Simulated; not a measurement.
# CsTa3O10Ca2, r2SCAN: a self-consistent calculation at fixed positions

Program: an electronic-structure code (development build), plane waves with its own PAW datasets. The cell is strained, with displaced atoms. It was generated, and needn't be a real material.

## Input

Lengths are in Å, energies in eV and positions fractional. Keys for the starting density, mixing and convergence are left out.

```yaml
crystal:
  lattice:
    - [3.88876861, 0.00252608, 0.01155186]
    - [0.00252608, 3.9253822, 0.00859313]
    - [0.04558054, 0.03390616, 15.39750144]
  atoms:
    - { symbol: Cs, position: [0.49795929, 0.50107804, 0.50035125] }
    - { symbol: Ta, position: [0.00105217, 0.00084413, 0.99953432] }
    - { symbol: Ta, position: [0.99408571, 0.00339992, 0.27779613] }
    - { symbol: Ta, position: [0.00316157, 0.00400737, 0.72009083] }
    - { symbol: O, position: [0.00524579, 0.50110587, 0.25524728] }
    - { symbol: O, position: [0.50058253, 0.00418372, 0.25430958] }
    - { symbol: O, position: [0.00276123, 0.50097101, 0.74450462] }
    - { symbol: O, position: [0.50009627, 0.00105556, 0.74599802] }
    - { symbol: O, position: [0.00146362, 0.00342315, 0.1252923] }
    - { symbol: O, position: [0.99928521, 0.00500555, 0.87742741] }
    - { symbol: O, position: [0.00110203, 0.99701288, 0.39093457] }
    - { symbol: O, position: [0.00029756, 0.9994546, 0.61043404] }
    - { symbol: Ca, position: [0.49985138, 0.4998418, 0.14651428] }
    - { symbol: Ca, position: [0.49557426, 0.49935758, 0.85385344] }
    - { symbol: O, position: [0.00163711, 0.49813995, 0.99994158] }
    - { symbol: O, position: [0.49551033, 0.00129745, 0.00010414] }
kpoints:
  mp_grid: { grid: [5, 5, 2], shift: [0.5, 0.0, 0.0] }
magnetization:
  spin_polarized: false
scf:
  occupations: { method: fermi_dirac, width: 0.0354 }
  lower_state_search: "off"
hamiltonian:
  pseudopotentials: { kind: paw }
  xc: r2scan
basis:
  ecutwfc: 500
```

## Result

- Free energy: -44872.0173 eV per cell, -2804.5011 eV per atom (its zero depends on the PAW datasets)
- Energy extrapolated to zero smearing: -44872.0173 eV per cell
- Valence electrons: 128
- k-points at the start of the run: 26
- Spin: not polarised

Electrons near each atom are the smooth valence density's integral over a sphere (radii in Å: Cs 1.40, Ta 1.40, O 0.95, Ca 1.40). The spheres may overlap, only waves up to 11 Å⁻¹ are summed, and the values aren't ionic charges.

| Atom | Electrons |
|---|---|
| Cs 1 | 6.68 |
| Ta 2 | 12.31 |
| Ta 3 | 12.21 |
| Ta 4 | 12.36 |
| O 5 | 5.84 |
| O 6 | 5.85 |
| O 7 | 5.83 |
| O 8 | 5.84 |
| O 9 | 5.78 |
| O 10 | 5.80 |
| O 11 | 5.81 |
| O 12 | 5.87 |
| Ca 13 | 8.32 |
| Ca 14 | 8.32 |
| O 15 | 5.86 |
| O 16 | 5.88 |

Long-wave Fourier components of the smooth valence density, as its integral over the cell times exp(-iG·r), in electrons:

| h k l | d, Å | Re | Im |
|---|---|---|---|
| 0 0 1 | 15.397 | 21.6 | -0.04 |
| 0 0 2 | 7.699 | -16.4 | -0.24 |
| 0 0 3 | 5.132 | 10.2 | 0.46 |
| 0 1 0 | 3.925 | 27.5 | -0.80 |
| 1 0 0 | 3.889 | 27.4 | -0.68 |
| 0 0 4 | 3.849 | 24.0 | 0.95 |
| 0 1 1 | 3.808 | 1.03 | -0.45 |
| 0 1 -1 | 3.800 | 0.96 | -0.38 |
| 1 0 1 | 3.776 | 1.27 | -0.33 |
| 1 0 -1 | 3.765 | 0.34 | -0.29 |
| 0 1 2 | 3.503 | -5.02 | 0.22 |
| 0 1 -2 | 3.491 | -4.97 | 0.46 |
| 1 0 2 | 3.479 | -4.96 | -0.31 |
| 1 0 -2 | 3.463 | -4.88 | 0.02 |

This state isn't known to be the ground state.
